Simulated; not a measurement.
# La2Ni2Mg4, PBE: a self-consistent calculation at fixed positions

Program: an electronic-structure code (development build), plane waves with its own PAW datasets. The cell is strained, with displaced atoms. It was generated, and needn't be a real material.

## Input

Lengths are in Å, energies in eV and positions fractional. Keys for the starting density, mixing and convergence are left out.

```yaml
crystal:
  lattice:
    - [4.100411, 0.003311, -0.009672]
    - [2.04617, -4.978969, -0.00335]
    - [0.019131, 0.002411, -8.158041]
  atoms:
    - { symbol: La, position: [0.471122, 0.069134, 0.740392] }
    - { symbol: La, position: [0.584065, 0.879581, 0.237242] }
    - { symbol: Ni, position: [0.713589, 0.523174, 0.74958] }
    - { symbol: Ni, position: [0.20185, 0.539014, 0.210541] }
    - { symbol: Mg, position: [0.164761, 0.758192, 0.924068] }
    - { symbol: Mg, position: [0.814407, 0.247932, 0.420282] }
    - { symbol: Mg, position: [0.825299, 0.306648, 0.028054] }
    - { symbol: Mg, position: [0.283485, 0.631608, 0.558588] }
kpoints:
  mp_grid: { grid: [5, 4, 3], shift: [0.5, 0.0, 0.5] }
magnetization:
  spin_polarized: false
scf:
  occupations: { method: fermi_dirac }
  lower_state_search: "off"
hamiltonian:
  pseudopotentials: { kind: paw }
  xc: pbe
basis:
  ecutwfc: 420
```

## Result

- Free energy: -31874.6017 eV per cell, -3984.3252 eV per atom (its zero depends on the PAW datasets)
- Energy extrapolated to zero smearing: -31874.5009 eV per cell
- Valence electrons: 98
- k-points at the start of the run: 31
- Spin: not polarised

Electrons near each atom are the smooth valence density's integral over a sphere (radii in Å: La 1.40, Ni 1.38, Mg 1.40). The spheres may overlap, only waves up to 11 Å⁻¹ are summed, and the values aren't ionic charges.

| Atom | Electrons |
|---|---|
| La 1 | 8.37 |
| La 2 | 8.40 |
| Ni 3 | 17.71 |
| Ni 4 | 17.64 |
| Mg 5 | 9.22 |
| Mg 6 | 9.02 |
| Mg 7 | 9.10 |
| Mg 8 | 9.19 |

Long-wave Fourier components of the smooth valence density, as its integral over the cell times exp(-iG·r), in electrons:

| h k l | d, Å | Re | Im |
|---|---|---|---|
| 0 0 1 | 8.158 | 4.99 | 2.09 |
| 0 1 0 | 4.981 | -28.0 | 6.56 |
| 0 1 -1 | 4.252 | 1.69 | 3.68 |
| 0 1 1 | 4.250 | -3.72 | 1.75 |
| 0 0 2 | 4.079 | -18.5 | -3.96 |
| 1 0 0 | 3.794 | -0.28 | 1.87 |
| 1 1 0 | 3.789 | 15.8 | -0.98 |
| 1 0 1 | 3.446 | -7.32 | -10.5 |
| 1 1 1 | 3.442 | 19.3 | 3.25 |
| 1 0 -1 | 3.434 | 20.8 | 7.43 |
| 1 1 -1 | 3.431 | -22.3 | -3.26 |
| 0 1 -2 | 3.157 | 9.65 | -18.5 |
| 0 1 2 | 3.155 | 16.3 | 1.81 |
| 1 0 2 | 2.784 | 2.73 | 1.97 |

This state isn't known to be the ground state.
